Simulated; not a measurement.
# In3Nd3V2Zr2Si2, r2SCAN: a self-consistent calculation at fixed positions

Program: an electronic-structure code (development build), plane waves with its own PAW datasets. The cell is a stack of two films. It was generated, and needn't be a real material.

## Input

Lengths are in Å, energies in eV and positions fractional. Keys for the starting density, mixing and convergence are left out.

```yaml
crystal:
  lattice:
    - [3.755101, 0.104044, -0.098788]
    - [-0.104044, -3.7851, 0.042345]
    - [-0.508139, -0.21781, 18.886218]
  atoms:
    - { symbol: In, position: [0.092214, 0.262921, 0.156953] }
    - { symbol: In, position: [0.16329, 0.201551, 0.373166] }
    - { symbol: In, position: [0.131514, 0.224675, 0.574643] }
    - { symbol: Nd, position: [0.657095, 0.719959, 0.063358] }
    - { symbol: Nd, position: [0.63743, 0.698886, 0.265531] }
    - { symbol: Nd, position: [0.685723, 0.713605, 0.457866] }
    - { symbol: V, position: [0.549196, 0.242117, 0.804881] }
    - { symbol: V, position: [0.992165, 0.818711, 0.810107] }
    - { symbol: Zr, position: [0.501687, 0.813518, 0.692684] }
    - { symbol: Zr, position: [0.967205, 0.327823, 0.935646] }
    - { symbol: Si, position: [0.410859, 0.854352, 0.900289] }
    - { symbol: Si, position: [0.999519, 0.344724, 0.72472] }
kpoints:
  mp_grid: { grid: [5, 5, 1], shift: [0.5, 0.5, 0.0] }
magnetization:
  spin_polarized: false
scf:
  occupations: { method: fermi_dirac, width: 0.0998 }
  lower_state_search: standard
hamiltonian:
  pseudopotentials: { kind: paw }
  xc: r2scan
basis:
  ecutwfc: 500
```

## Result

- Free energy: -54369.0767 eV per cell, -4530.7564 eV per atom (its zero depends on the PAW datasets)
- Energy extrapolated to zero smearing: -54368.4358 eV per cell
- Valence electrons: 139
- k-points at the start of the run: 13
- Spin: not polarised

Electrons near each atom are the smooth valence density's integral over a sphere (radii in Å: In 1.40, Nd 1.40, V 1.40, Zr 1.40, Si 1.40). The spheres may overlap, only waves up to 11 Å⁻¹ are summed, and the values aren't ionic charges.

| Atom | Electrons |
|---|---|
| In 1 | 11.62 |
| In 2 | 11.66 |
| In 3 | 11.46 |
| Nd 4 | 11.59 |
| Nd 5 | 11.53 |
| Nd 6 | 11.58 |
| V 7 | 12.73 |
| V 8 | 12.71 |
| Zr 9 | 10.17 |
| Zr 10 | 10.11 |
| Si 11 | 3.84 |
| Si 12 | 3.91 |

Long-wave Fourier components of the smooth valence density, as its integral over the cell times exp(-iG·r), in electrons:

| h k l | d, Å | Re | Im |
|---|---|---|---|
| 0 0 1 | 18.863 | 3.06 | 9.22 |
| 0 0 2 | 9.432 | -11.9 | 10.3 |
| 0 0 3 | 6.288 | -12.9 | -12.5 |
| 0 0 4 | 4.716 | -3.19 | -8.71 |
| 0 1 0 | 3.780 | 1.40 | -3.09 |
| 0 0 5 | 3.773 | 10.1 | 0.99 |
| 1 0 0 | 3.747 | 5.76 | 5.56 |
| 0 1 1 | 3.721 | -3.24 | 9.14 |
| 1 0 -1 | 3.712 | 2.11 | 10.5 |
| 0 1 -1 | 3.692 | -5.46 | -7.26 |
| 1 0 1 | 3.639 | 3.81 | 6.71 |
| 1 0 -2 | 3.546 | 12.5 | -0.85 |
| 0 1 2 | 3.534 | -4.62 | -1.31 |
| 0 1 -2 | 3.484 | -6.27 | -5.13 |

This state isn't known to be the ground state.
